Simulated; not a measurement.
# O6Tb2H6Br8Ca4, PBE: a self-consistent calculation at fixed positions

Program: an electronic-structure code (development build), plane waves with its own PAW datasets. The cell is a stack of two films. It was generated, and needn't be a real material.

## Input

Lengths are in Å, energies in eV and positions fractional. Keys for the starting density, mixing and convergence are left out.

```yaml
crystal:
  lattice:
    - [6.124654, -0.00368, 0.066939]
    - [-3.058784, -5.844754, -0.105741]
    - [0.161343, 0.180967, 15.042729]
  atoms:
    - { symbol: O, position: [0.411244, 0.175329, 0.057786] }
    - { symbol: O, position: [0.488495, 0.854159, 0.172725] }
    - { symbol: O, position: [0.179048, 0.459595, 0.056875] }
    - { symbol: O, position: [0.787089, 0.377784, 0.167739] }
    - { symbol: O, position: [0.701967, 0.693582, 0.057867] }
    - { symbol: O, position: [0.015405, 0.089296, 0.174766] }
    - { symbol: Tb, position: [0.763936, 0.118643, 0.061073] }
    - { symbol: Tb, position: [0.421859, 0.439578, 0.170905] }
    - { symbol: H, position: [0.246452, 0.060075, 0.060776] }
    - { symbol: H, position: [0.376727, 0.907744, 0.173786] }
    - { symbol: H, position: [0.227244, 0.63832, 0.058957] }
    - { symbol: H, position: [0.963108, 0.505688, 0.175673] }
    - { symbol: H, position: [0.820702, 0.644145, 0.059345] }
    - { symbol: H, position: [0.968824, 0.917747, 0.173953] }
    - { symbol: Br, position: [0.361874, 0.685818, 0.470711] }
    - { symbol: Br, position: [0.589778, 0.131751, 0.845483] }
    - { symbol: Br, position: [0.085179, 0.139525, 0.393421] }
    - { symbol: Br, position: [0.310868, 0.593409, 0.771758] }
    - { symbol: Br, position: [0.687544, 0.335306, 0.555767] }
    - { symbol: Br, position: [0.912633, 0.777551, 0.932153] }
    - { symbol: Br, position: [0.768365, 0.505149, 0.311869] }
    - { symbol: Br, position: [0.999575, 0.95139, 0.683481] }
    - { symbol: Ca, position: [0.475875, 0.414872, 0.432095] }
    - { symbol: Ca, position: [0.702049, 0.863601, 0.808119] }
    - { symbol: Ca, position: [0.978814, 0.418661, 0.433128] }
    - { symbol: Ca, position: [0.193563, 0.86834, 0.805366] }
kpoints:
  mp_grid: { grid: [4, 3, 2], shift: [0.0, 0.0, 0.5] }
magnetization:
  spin_polarized: false
scf:
  occupations: { method: fermi_dirac }
  lower_state_search: "off"
hamiltonian:
  pseudopotentials: { kind: paw }
  xc: pbe
basis:
  ecutwfc: 420
```

## Result

- Free energy: -52922.0918 eV per cell, -2035.4651 eV per atom (its zero depends on the PAW datasets)
- Energy extrapolated to zero smearing: -52921.2677 eV per cell
- Valence electrons: 176
- k-points at the start of the run: 12
- Spin: not polarised

Electrons near each atom are the smooth valence density's integral over a sphere (radii in Å: O 0.95, Tb 1.40, H 0.66, Br 1.40, Ca 1.40). The spheres may overlap, only waves up to 11 Å⁻¹ are summed, and the values aren't ionic charges.

| Atom | Electrons |
|---|---|
| O 1 | 5.84 |
| O 2 | 5.84 |
| O 3 | 5.70 |
| O 4 | 5.80 |
| O 5 | 5.85 |
| O 6 | 5.73 |
| Tb 7 | 16.77 |
| Tb 8 | 16.76 |
| H 9 | 1.13 |
| H 10 | 1.25 |
| H 11 | 0.83 |
| H 12 | 0.93 |
| H 13 | 1.20 |
| H 14 | 0.91 |
| Br 15 | 6.45 |
| Br 16 | 6.44 |
| Br 17 | 6.40 |
| Br 18 | 6.42 |
| Br 19 | 6.26 |
| Br 20 | 6.37 |
| Br 21 | 6.37 |
| Br 22 | 6.27 |
| Ca 23 | 9.36 |
| Ca 24 | 9.35 |
| Ca 25 | 9.36 |
| Ca 26 | 9.35 |

Long-wave Fourier components of the smooth valence density, as its integral over the cell times exp(-iG·r), in electrons:

| h k l | d, Å | Re | Im |
|---|---|---|---|
| 0 0 1 | 15.037 | 31.6 | -26.8 |
| 0 0 2 | 7.518 | 4.43 | -15.7 |
| 0 1 0 | 5.845 | -8.39 | -12.3 |
| 0 1 -1 | 5.494 | 50.2 | -24.9 |
| 1 0 0 | 5.428 | -10.4 | 13.2 |
| 1 -1 0 | 5.421 | 8.91 | 10.8 |
| 0 1 1 | 5.404 | -6.87 | 30.2 |
| 1 -1 1 | 5.150 | 7.60 | -0.95 |
| 1 0 1 | 5.119 | -3.06 | 21.6 |
| 1 0 -1 | 5.093 | -10.9 | 3.77 |
| 1 -1 -1 | 5.051 | -5.29 | 19.3 |
| 0 0 3 | 5.012 | -38.0 | -51.0 |
| 0 1 -2 | 4.670 | 8.49 | -16.6 |
| 0 1 2 | 4.561 | -22.7 | -16.3 |

This state isn't known to be the ground state.
